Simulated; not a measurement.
# W, RPBE with spin-orbit coupling: a self-consistent calculation at fixed positions

Program: an electronic-structure code (development build), plane waves with its own PAW datasets. The cell matches entry 9006499 of the Crystallography Open Database, at 1.043 times its volume per atom.

## Input

Lengths are in Å, energies in eV and positions fractional. Keys for the starting density, mixing and convergence are left out.

```yaml
crystal:
  lattice:
    - [-1.61977546, 1.61977546, 1.61977546]
    - [1.61977546, -1.61977546, 1.61977546]
    - [1.61977546, 1.61977546, -1.61977546]
  atoms:
    - { symbol: W, position: [0.0, 0.0, 0.0], spin: 1, spin_axis: [0.57735, 0.57735, -0.57735] }
kpoints:
  mp_grid: { grid: [8, 8, 8], shift: [0.0, 0.0, 0.0] }
magnetization:
  noncollinear: true
  spin_orbit: true
scf:
  occupations: { method: fermi_dirac }
hamiltonian:
  pseudopotentials: { kind: paw_fr }
  xc: rpbe
basis:
  ecutwfc: 420
```

## Result

- Free energy: -10422.1722 eV per cell, -10422.1722 eV per atom (its zero depends on the PAW datasets)
- Energy extrapolated to zero smearing: -10422.1684 eV per cell
- Valence electrons: 14
- k-points at the start of the run: 65
- Spin: spinor wavefunctions, with every site's spin moment under 0.01 μB

Electrons near each atom are the smooth valence density's integral over a sphere (radii in Å: W 1.40). The spheres may overlap, only waves up to 11 Å⁻¹ are summed, and the values aren't ionic charges.

| Atom | Electrons |
|---|---|
| W 1 | 12.48 |

Long-wave Fourier components of the smooth valence density, as its integral over the cell times exp(-iG·r), in electrons:

| h k l | d, Å | Re | Im |
|---|---|---|---|
| 0 0 1 | 2.291 | 4.96 | 0.00 |
| 0 1 0 | 2.291 | 4.96 | 0.00 |
| 0 1 -1 | 2.291 | 4.96 | 0.00 |
| 1 0 0 | 2.291 | 4.96 | 0.00 |
| 1 0 -1 | 2.291 | 4.96 | 0.00 |
| 1 -1 0 | 2.291 | 4.96 | 0.00 |
| 1 1 -1 | 1.620 | 2.29 | 0.00 |
| 1 -1 1 | 1.620 | 2.29 | 0.00 |
| 1 -1 -1 | 1.620 | 2.29 | 0.00 |
| 0 1 1 | 1.323 | 1.14 | 0.00 |
| 0 1 -2 | 1.323 | 1.14 | 0.00 |
| 0 2 -1 | 1.323 | 1.14 | 0.00 |
| 1 0 1 | 1.323 | 1.14 | 0.00 |
| 1 0 -2 | 1.323 | 1.14 | 0.00 |

This state isn't known to be the ground state.
